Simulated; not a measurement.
# Tl2Ti2P2Se10, PBE: a self-consistent calculation at fixed positions

Program: an electronic-structure code (development build), plane waves with its own PAW datasets. The cell is a known structure type with other elements put in, then strained and with its atoms displaced. It was generated, and needn't be a real material.

## Input

Lengths are in Å, energies in eV and positions fractional. Keys for the starting density, mixing and convergence are left out.

```yaml
crystal:
  lattice:
    - [6.421575, 0.038015, 0.027803]
    - [-0.201017, 7.328509, 0.018215]
    - [-1.211201, -2.653021, 8.871859]
  atoms:
    - { symbol: Tl, position: [0.276211, 0.320248, 0.560744] }
    - { symbol: Tl, position: [0.748352, 0.653811, 0.4684] }
    - { symbol: Ti, position: [0.498863, 0.27109, 0.004556] }
    - { symbol: Ti, position: [0.511796, 0.710869, 0.98766] }
    - { symbol: P, position: [0.717251, 0.094457, 0.265279] }
    - { symbol: P, position: [0.259021, 0.908439, 0.723012] }
    - { symbol: Se, position: [0.379429, 0.064342, 0.172339] }
    - { symbol: Se, position: [0.612961, 0.922201, 0.825827] }
    - { symbol: Se, position: [0.346929, 0.536425, 0.118472] }
    - { symbol: Se, position: [0.686705, 0.472999, 0.89871] }
    - { symbol: Se, position: [0.841142, 0.298309, 0.179958] }
    - { symbol: Se, position: [0.139726, 0.684648, 0.819559] }
    - { symbol: Se, position: [0.15589, 0.152729, 0.838689] }
    - { symbol: Se, position: [0.872707, 0.886171, 0.177464] }
    - { symbol: Se, position: [0.79136, 0.207137, 0.514777] }
    - { symbol: Se, position: [0.214293, 0.826384, 0.483499] }
kpoints:
  mp_grid: { grid: [3, 3, 2], shift: [0.0, 0.5, 0.0] }
magnetization:
  spin_polarized: false
scf:
  occupations: { method: fermi_dirac }
  lower_state_search: "off"
hamiltonian:
  pseudopotentials: { kind: paw }
  xc: pbe
basis:
  ecutwfc: 420
```

## Result

- Free energy: -84095.1423 eV per cell, -5255.9464 eV per atom (its zero depends on the PAW datasets)
- Energy extrapolated to zero smearing: -84095.1336 eV per cell
- Valence electrons: 220
- k-points at the start of the run: 10
- Spin: not polarised

Electrons near each atom are the smooth valence density's integral over a sphere (radii in Å: Tl 1.40, Ti 1.40, P 1.39, Se 1.40). The spheres may overlap, only waves up to 11 Å⁻¹ are summed, and the values aren't ionic charges.

| Atom | Electrons |
|---|---|
| Tl 1 | 11.14 |
| Tl 2 | 11.13 |
| Ti 3 | 11.21 |
| Ti 4 | 11.30 |
| P 5 | 5.95 |
| P 6 | 5.42 |
| Se 7 | 15.13 |
| Se 8 | 15.08 |
| Se 9 | 15.25 |
| Se 10 | 15.34 |
| Se 11 | 15.32 |
| Se 12 | 15.07 |
| Se 13 | 15.37 |
| Se 14 | 15.46 |
| Se 15 | 15.04 |
| Se 16 | 15.10 |

Long-wave Fourier components of the smooth valence density, as its integral over the cell times exp(-iG·r), in electrons:

| h k l | d, Å | Re | Im |
|---|---|---|---|
| 0 0 1 | 8.884 | 33.2 | 0.50 |
| 0 1 0 | 7.030 | 9.21 | -3.34 |
| 0 1 -1 | 6.477 | 0.91 | 4.11 |
| 1 0 0 | 6.358 | -17.0 | 1.07 |
| 1 0 -1 | 5.548 | -46.9 | 0.42 |
| 0 1 1 | 4.881 | -19.1 | -4.39 |
| 1 -1 0 | 4.862 | -5.55 | -5.19 |
| 1 0 1 | 4.861 | -11.9 | 0.90 |
| 1 1 -1 | 4.646 | -15.1 | 11.6 |
| 1 1 0 | 4.581 | 18.3 | -4.50 |
| 0 0 2 | 4.442 | 13.3 | -1.54 |
| 1 -1 1 | 4.436 | 15.5 | 3.98 |
| 0 1 -2 | 4.353 | -7.00 | -0.08 |
| 1 -1 -1 | 4.112 | 11.5 | 2.67 |

This state isn't known to be the ground state.
